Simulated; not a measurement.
# As2Pt2La2, PBE: a self-consistent calculation at fixed positions

Program: an electronic-structure code (development build), plane waves with its own PAW datasets. The cell is a known structure type with other elements put in, at an estimated volume, with no exact symmetry. It was generated, and needn't be a real material.

## Input

Lengths are in Å, energies in eV and positions fractional. Keys for the starting density, mixing and convergence are left out.

```yaml
crystal:
  lattice:
    - [0.01146535, 4.17688996, -0.08747601]
    - [4.18039133, 0.01146535, -0.11497325]
    - [2.3011895, 2.25034678, -7.26099599]
  atoms:
    - { symbol: As, position: [0.011969, 0.990736, 0.005098] }
    - { symbol: As, position: [0.793106, 0.248561, 0.504434] }
    - { symbol: Pt, position: [0.150108, 0.183939, 0.674997] }
    - { symbol: Pt, position: [0.94274, 0.43248, 0.153954] }
    - { symbol: La, position: [0.575862, 0.570078, 0.833152] }
    - { symbol: La, position: [0.300603, 0.840088, 0.344843] }
kpoints:
  mp_grid: { grid: [5, 5, 3], shift: [0.0, 0.0, 0.0] }
magnetization:
  spin_polarized: false
scf:
  occupations: { method: cold, width: 0.0362 }
  lower_state_search: "off"
hamiltonian:
  pseudopotentials: { kind: paw }
  xc: pbe
basis:
  ecutwfc: 420
```

## Result

- Free energy: -47264.8076 eV per cell, -7877.4679 eV per atom (its zero depends on the PAW datasets)
- Energy extrapolated to zero smearing: -47264.8078 eV per cell
- Valence electrons: 88
- k-points at the start of the run: 38
- Spin: not polarised

Electrons near each atom are the smooth valence density's integral over a sphere (radii in Å: As 1.40, Pt 1.40, La 1.40). The spheres may overlap, only waves up to 11 Å⁻¹ are summed, and the values aren't ionic charges.

| Atom | Electrons |
|---|---|
| As 1 | 14.78 |
| As 2 | 14.64 |
| Pt 3 | 17.39 |
| Pt 4 | 17.37 |
| La 5 | 8.30 |
| La 6 | 8.29 |

Long-wave Fourier components of the smooth valence density, as the integral over the cell of the density times exp(-iG·r), in electrons:

| h k l | d, Å | Re | Im |
|---|---|---|---|
| 0 0 1 | 7.147 | 1.30 | 1.40 |
| 0 1 1 | 4.070 | 6.50 | 20.6 |
| 1 0 1 | 4.053 | 16.7 | -6.82 |
| 1 0 0 | 3.962 | 28.1 | 1.43 |
| 0 1 0 | 3.949 | 2.86 | -21.2 |
| 0 0 2 | 3.573 | 5.97 | -13.8 |
| 0 1 2 | 3.231 | -6.04 | -0.20 |
| 1 0 2 | 3.208 | 6.86 | -7.21 |
| 1 0 -1 | 3.075 | 3.27 | 3.99 |
| 0 1 -1 | 3.057 | -7.76 | 4.83 |
| 1 1 1 | 2.957 | 0.53 | 3.87 |
| 1 -1 0 | 2.946 | 0.18 | 3.32 |
| 1 1 2 | 2.803 | 13.5 | 21.2 |
| 1 -1 -1 | 2.733 | 13.9 | -25.9 |

This state isn't known to be the ground state.
